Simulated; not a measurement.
# NdHg, PBE: a self-consistent calculation at fixed positions

Program: an electronic-structure code (development build), plane waves with its own PAW datasets. The cell is a known structure type with other elements put in, at an estimated volume. It was generated, and needn't be a real material.

## Input

Lengths are in Å, energies in eV and positions fractional. Keys for the starting density, mixing and convergence are left out.

```yaml
crystal:
  lattice:
    - [3.726344, 0.0, 0.0]
    - [0.0, 3.726344, 0.0]
    - [0.0, 0.0, 3.726344]
  atoms:
    - { symbol: Nd, position: [0.0, 0.0, 0.0] }
    - { symbol: Hg, position: [0.5, 0.5, 0.5] }
kpoints:
  mp_grid: { grid: [5, 5, 5], shift: [0.5, 0.5, 0.5] }
magnetization:
  spin_polarized: false
scf:
  occupations: { method: methfessel_paxton, width: 0.2117 }
  lower_state_search: "off"
hamiltonian:
  pseudopotentials: { kind: paw }
  xc: pbe
basis:
  ecutwfc: 420
```

## Result

- Free energy: -21143.3622 eV per cell, -10571.6811 eV per atom (its zero depends on the PAW datasets)
- Energy extrapolated to zero smearing: -21143.3336 eV per cell
- Valence electrons: 34
- k-points at the start of the run: 10
- Spin: not polarised

Electrons near each atom are the smooth valence density's integral over a sphere (radii in Å: Nd 1.40, Hg 1.40). The spheres may overlap, only waves up to 11 Å⁻¹ are summed, and the values aren't ionic charges.

| Atom | Electrons |
|---|---|
| Nd 1 | 11.55 |
| Hg 2 | 18.71 |

Long-wave Fourier components of the smooth valence density, as its integral over the cell times exp(-iG·r), in electrons:

| h k l | d, Å | Re | Im |
|---|---|---|---|
| 0 0 1 | 3.726 | -6.35 | 0.00 |
| 0 1 0 | 3.726 | -6.35 | 0.00 |
| 1 0 0 | 3.726 | -6.35 | 0.00 |
| 0 1 1 | 2.635 | 16.5 | 0.00 |
| 0 1 -1 | 2.635 | 16.5 | 0.00 |
| 1 0 1 | 2.635 | 16.5 | 0.00 |
| 1 0 -1 | 2.635 | 16.5 | 0.00 |
| 1 1 0 | 2.635 | 16.5 | 0.00 |
| 1 -1 0 | 2.635 | 16.5 | 0.00 |
| 1 1 1 | 2.151 | -4.67 | 0.00 |
| 1 1 -1 | 2.151 | -4.67 | 0.00 |
| 1 -1 1 | 2.151 | -4.67 | 0.00 |
| 1 -1 -1 | 2.151 | -4.67 | 0.00 |
| 0 0 2 | 1.863 | 9.43 | 0.00 |

This state isn't known to be the ground state.
